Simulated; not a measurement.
# F10K4Sb2, PBE: a self-consistent calculation at fixed positions

Program: an electronic-structure code (development build), plane waves with its own PAW datasets. The cell is strained, with displaced atoms. It was generated, and needn't be a real material.

## Input

Lengths are in Å, energies in eV and positions fractional. Keys for the starting density, mixing and convergence are left out.

```yaml
crystal:
  lattice:
    - [6.095102, -0.000563, -0.009318]
    - [3.048167, -6.684805, -0.010743]
    - [0.009687, -0.005778, -6.309846]
  atoms:
    - { symbol: F, position: [0.315997, 0.770847, 0.032896] }
    - { symbol: F, position: [0.638959, 0.223595, 0.516553] }
    - { symbol: F, position: [0.120309, 0.22359, 0.994086] }
    - { symbol: F, position: [0.871883, 0.776431, 0.476317] }
    - { symbol: F, position: [0.622086, 0.247008, 0.975672] }
    - { symbol: F, position: [0.367527, 0.754765, 0.507242] }
    - { symbol: F, position: [0.889867, 0.775084, 0.016006] }
    - { symbol: F, position: [0.100227, 0.210823, 0.539062] }
    - { symbol: K, position: [0.543667, 0.842051, 0.732913] }
    - { symbol: K, position: [0.402255, 0.179446, 0.222429] }
    - { symbol: K, position: [0.256456, 0.514425, 0.748478] }
    - { symbol: K, position: [0.757328, 0.484578, 0.241155] }
    - { symbol: Sb, position: [0.894458, 0.179662, 0.743248] }
    - { symbol: Sb, position: [0.067356, 0.818437, 0.223091] }
    - { symbol: F, position: [0.757125, 0.479965, 0.74992] }
    - { symbol: F, position: [0.25014, 0.537526, 0.260469] }
kpoints:
  mp_grid: { grid: [3, 3, 3], shift: [0.5, 0.5, 0.0] }
magnetization:
  spin_polarized: false
scf:
  occupations: { method: fermi_dirac }
  lower_state_search: "off"
hamiltonian:
  pseudopotentials: { kind: paw }
  xc: pbe
basis:
  ecutwfc: 420
```

## Result

- Free energy: -27214.3621 eV per cell, -1700.8976 eV per atom (its zero depends on the PAW datasets)
- Energy extrapolated to zero smearing: -27214.3621 eV per cell
- Valence electrons: 136
- k-points at the start of the run: 14
- Spin: not polarised

Electrons near each atom are the smooth valence density's integral over a sphere (radii in Å: F 0.96, K 1.40, Sb 1.40). The spheres may overlap, only waves up to 11 Å⁻¹ are summed, and the values aren't ionic charges.

| Atom | Electrons |
|---|---|
| F 1 | 6.82 |
| F 2 | 6.73 |
| F 3 | 6.73 |
| F 4 | 6.72 |
| F 5 | 6.74 |
| F 6 | 6.73 |
| F 7 | 6.82 |
| F 8 | 6.79 |
| K 9 | 8.10 |
| K 10 | 8.06 |
| K 11 | 7.84 |
| K 12 | 7.82 |
| Sb 13 | 13.47 |
| Sb 14 | 14.02 |
| F 15 | 6.73 |
| F 16 | 6.78 |

Long-wave Fourier components of the smooth valence density, as the integral over the cell of the density times exp(-iG·r), in electrons:

| h k l | d, Å | Re | Im |
|---|---|---|---|
| 0 1 0 | 6.684 | -2.69 | 0.41 |
| 0 0 1 | 6.310 | 1.92 | 1.15 |
| 1 1 0 | 5.546 | 17.6 | 2.30 |
| 1 0 0 | 5.545 | 11.8 | -0.50 |
| 0 1 1 | 4.593 | 15.6 | 0.48 |
| 0 1 -1 | 4.584 | -15.6 | -1.35 |
| 1 1 1 | 4.173 | 20.5 | 5.48 |
| 1 0 1 | 4.170 | -13.5 | -6.66 |
| 1 0 -1 | 4.161 | 18.6 | -0.68 |
| 1 1 -1 | 4.158 | -19.3 | 1.14 |
| 1 2 0 | 3.598 | -12.1 | 0.47 |
| 1 -1 0 | 3.597 | -6.94 | -1.96 |
| 0 2 0 | 3.342 | -40.2 | -1.67 |
| 0 0 2 | 3.155 | -6.31 | -10.5 |

This state isn't known to be the ground state.
